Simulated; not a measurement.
# NiOsSi2La, PBE: a self-consistent calculation at fixed positions

Program: an electronic-structure code (development build), plane waves with its own PAW datasets. The cell is a crystal's, with a point defect. It was generated, and needn't be a real material.

## Input

Lengths are in Å, energies in eV and positions fractional. Keys for the starting density, mixing and convergence are left out.

```yaml
crystal:
  lattice:
    - [-0.009798, 4.195756, -0.008319]
    - [4.18236, -0.009798, -0.020297]
    - [2.110595, 2.102944, -5.035852]
  atoms:
    - { symbol: Ni, position: [0.698161, 0.244669, 0.478083] }
    - { symbol: Os, position: [0.282173, 0.777418, 0.4875] }
    - { symbol: Si, position: [0.358129, 0.396295, 0.222482] }
    - { symbol: Si, position: [0.653188, 0.614868, 0.733806] }
    - { symbol: La, position: [0.969198, 0.024848, 0.964363] }
kpoints:
  mp_grid: { grid: [5, 5, 4], shift: [0.0, 0.5, 0.0] }
magnetization:
  spin_polarized: false
scf:
  occupations: { method: gaussian, width: 0.1071 }
  lower_state_search: "off"
hamiltonian:
  pseudopotentials: { kind: paw }
  xc: pbe
basis:
  ecutwfc: 420
```

## Result

- Free energy: -24748.7603 eV per cell, -4949.7521 eV per atom (its zero depends on the PAW datasets)
- Energy extrapolated to zero smearing: -24748.7465 eV per cell
- Valence electrons: 53
- k-points at the start of the run: 51
- Spin: not polarised

Electrons near each atom are the smooth valence density's integral over a sphere (radii in Å: Ni 1.38, Os 1.40, Si 1.40, La 1.40). The spheres may overlap, only waves up to 11 Å⁻¹ are summed, and the values aren't ionic charges.

| Atom | Electrons |
|---|---|
| Ni 1 | 17.77 |
| Os 2 | 14.98 |
| Si 3 | 3.66 |
| Si 4 | 3.74 |
| La 5 | 8.29 |

Long-wave Fourier components of the smooth valence density, as its integral over the cell times exp(-iG·r), in electrons:

| h k l | d, Å | Re | Im |
|---|---|---|---|
| 0 0 1 | 5.021 | -21.5 | -1.55 |
| 1 0 1 | 3.877 | 10.4 | -0.21 |
| 0 1 1 | 3.874 | -0.35 | 3.73 |
| 1 0 0 | 3.866 | -3.69 | 4.44 |
| 0 1 0 | 3.848 | 5.23 | -4.75 |
| 1 -1 0 | 2.969 | -16.3 | -2.33 |
| 1 1 1 | 2.955 | -14.6 | -2.69 |
| 0 1 2 | 2.626 | 7.91 | -3.20 |
| 1 0 2 | 2.622 | -4.37 | 4.73 |
| 1 0 -1 | 2.612 | 8.55 | -5.27 |
| 0 1 -1 | 2.601 | 2.98 | 3.89 |
| 1 -1 -1 | 2.560 | 22.4 | 1.51 |
| 1 1 2 | 2.558 | 20.0 | 7.15 |
| 1 -1 1 | 2.551 | 21.5 | 7.15 |

This state isn't known to be the ground state.
